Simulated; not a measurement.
# Mg2Cd6, a composed functional: a self-consistent calculation at fixed positions

Program: an electronic-structure code (development build), plane waves with its own PAW datasets. The cell is strained, with displaced atoms. It was generated, and needn't be a real material.

## Input

Lengths are in Å, energies in eV and positions fractional. Keys for the starting density, mixing and convergence are left out.

```yaml
crystal:
  lattice:
    - [6.123084, 0.020453, -0.003025]
    - [-3.043829, 5.307473, -0.002458]
    - [-0.002448, -0.003711, 4.978689]
  atoms:
    - { symbol: Mg, position: [0.399684, 0.704141, 0.263882] }
    - { symbol: Mg, position: [0.702696, 0.371972, 0.785299] }
    - { symbol: Cd, position: [0.857926, 0.606098, 0.216425] }
    - { symbol: Cd, position: [0.144113, 0.877527, 0.788724] }
    - { symbol: Cd, position: [0.363063, 0.170108, 0.2099] }
    - { symbol: Cd, position: [0.197743, 0.365815, 0.710069] }
    - { symbol: Cd, position: [0.871542, 0.201611, 0.18675] }
    - { symbol: Cd, position: [0.642981, 0.818125, 0.723272] }
kpoints:
  mp_grid: { grid: [4, 4, 4], shift: [0.5, 0.5, 0.0] }
magnetization:
  spin_polarized: false
scf:
  occupations: { method: fermi_dirac, width: 0.0163 }
  lower_state_search: "off"
hamiltonian:
  pseudopotentials: { kind: paw }
  xc:
    exchange: { pbe: { weight: 1.0, kappa: 0.808, mu: 0.2477 } }
    correlation: pbe
basis:
  ecutwfc: 420
```

## Result

- Free energy: -53514.3986 eV per cell, -6689.2998 eV per atom (its zero depends on the PAW datasets)
- Energy extrapolated to zero smearing: -53514.3971 eV per cell
- Valence electrons: 140
- k-points at the start of the run: 32
- Spin: not polarised

Electrons near each atom are the smooth valence density's integral over a sphere (radii in Å: Mg 1.40, Cd 1.40). The spheres may overlap, only waves up to 11 Å⁻¹ are summed, and the values aren't ionic charges.

| Atom | Electrons |
|---|---|
| Mg 1 | 8.97 |
| Mg 2 | 9.09 |
| Cd 3 | 18.97 |
| Cd 4 | 18.85 |
| Cd 5 | 18.85 |
| Cd 6 | 18.83 |
| Cd 7 | 18.90 |
| Cd 8 | 18.85 |

Long-wave Fourier components of the smooth valence density, as its integral over the cell times exp(-iG·r), in electrons:

| h k l | d, Å | Re | Im |
|---|---|---|---|
| 1 0 0 | 5.322 | 7.55 | -0.42 |
| 0 1 0 | 5.318 | -0.43 | -4.07 |
| 1 -1 0 | 5.291 | 5.02 | -4.48 |
| 0 0 1 | 4.979 | 12.6 | 0.81 |
| 1 0 -1 | 3.639 | -6.29 | 5.45 |
| 0 1 -1 | 3.637 | 21.2 | -10.1 |
| 1 0 1 | 3.633 | 18.7 | 3.72 |
| 0 1 1 | 3.632 | -12.9 | -1.45 |
| 1 -1 -1 | 3.626 | 8.37 | -25.9 |
| 1 -1 1 | 3.626 | -19.4 | 0.25 |
| 1 1 0 | 3.077 | -14.8 | -13.8 |
| 2 -1 0 | 3.062 | -14.1 | -18.5 |
| 1 -2 0 | 3.059 | -4.32 | -3.85 |
| 2 0 0 | 2.661 | -23.9 | 7.65 |

This state isn't known to be the ground state.
